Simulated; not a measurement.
# Ba2Sb2Li2, PBE: a self-consistent calculation at fixed positions

Program: an electronic-structure code (development build), plane waves with its own PAW datasets. The cell matches entry 2200086 of the Crystallography Open Database, at 0.979 times its volume per atom.

## Input

Lengths are in Å, energies in eV and positions fractional. Keys for the starting density, mixing and convergence are left out.

```yaml
crystal:
  lattice:
    - [4.864118, 0.0, 0.0]
    - [-2.432059, 4.212454, 0.0]
    - [0.0, 0.0, 8.951279]
  atoms:
    - { symbol: Ba, position: [0.0, 0.0, 0.0] }
    - { symbol: Ba, position: [0.0, 0.0, 0.5] }
    - { symbol: Sb, position: [0.6667, 0.3333, 0.25] }
    - { symbol: Sb, position: [0.3334, 0.6667, 0.75] }
    - { symbol: Li, position: [0.3333, 0.6667, 0.25] }
    - { symbol: Li, position: [0.6666, 0.3333, 0.75] }
kpoints:
  mp_grid: { grid: [4, 4, 2], shift: [0.0, 0.0, 0.0] }
magnetization:
  spin_polarized: false
scf:
  occupations: { method: fermi_dirac }
  lower_state_search: "off"
hamiltonian:
  pseudopotentials: { kind: paw }
  xc: pbe
basis:
  ecutwfc: 420
```

## Result

- Free energy: -25283.1533 eV per cell, -4213.8589 eV per atom (its zero depends on the PAW datasets)
- Energy extrapolated to zero smearing: -25283.1501 eV per cell
- Valence electrons: 56
- k-points at the start of the run: 14
- Spin: not polarised

Electrons near each atom are the smooth valence density's integral over a sphere (radii in Å: Ba 1.40, Sb 1.40, Li 1.40). The spheres may overlap, only waves up to 11 Å⁻¹ are summed, and the values aren't ionic charges.

| Atom | Electrons |
|---|---|
| Ba 1 | 7.37 |
| Ba 2 | 7.37 |
| Sb 3 | 13.22 |
| Sb 4 | 13.22 |
| Li 5 | 2.67 |
| Li 6 | 2.67 |

Long-wave Fourier components of the smooth valence density, as its integral over the cell times exp(-iG·r), in electrons:

| h k l | d, Å | Re | Im |
|---|---|---|---|
| 0 0 2 | 4.476 | -16.3 | 0.00 |
| 0 1 0 | 4.213 | -2.55 | 0.00 |
| 1 0 0 | 4.213 | -2.55 | 0.00 |
| 1 -1 0 | 4.213 | -2.55 | 0.00 |
| 0 1 1 | 3.812 | -14.9 | 0.00 |
| 0 1 -1 | 3.812 | 14.9 | 0.00 |
| 1 0 1 | 3.812 | 14.9 | -0.01 |
| 1 0 -1 | 3.812 | -14.9 | 0.01 |
| 1 -1 1 | 3.812 | -14.9 | 0.01 |
| 1 -1 -1 | 3.812 | 14.9 | -0.01 |
| 0 1 2 | 3.067 | 18.1 | 0.00 |
| 0 1 -2 | 3.067 | 18.1 | 0.00 |
| 1 0 2 | 3.067 | 18.1 | 0.00 |
| 1 0 -2 | 3.067 | 18.1 | 0.00 |

This state isn't known to be the ground state.
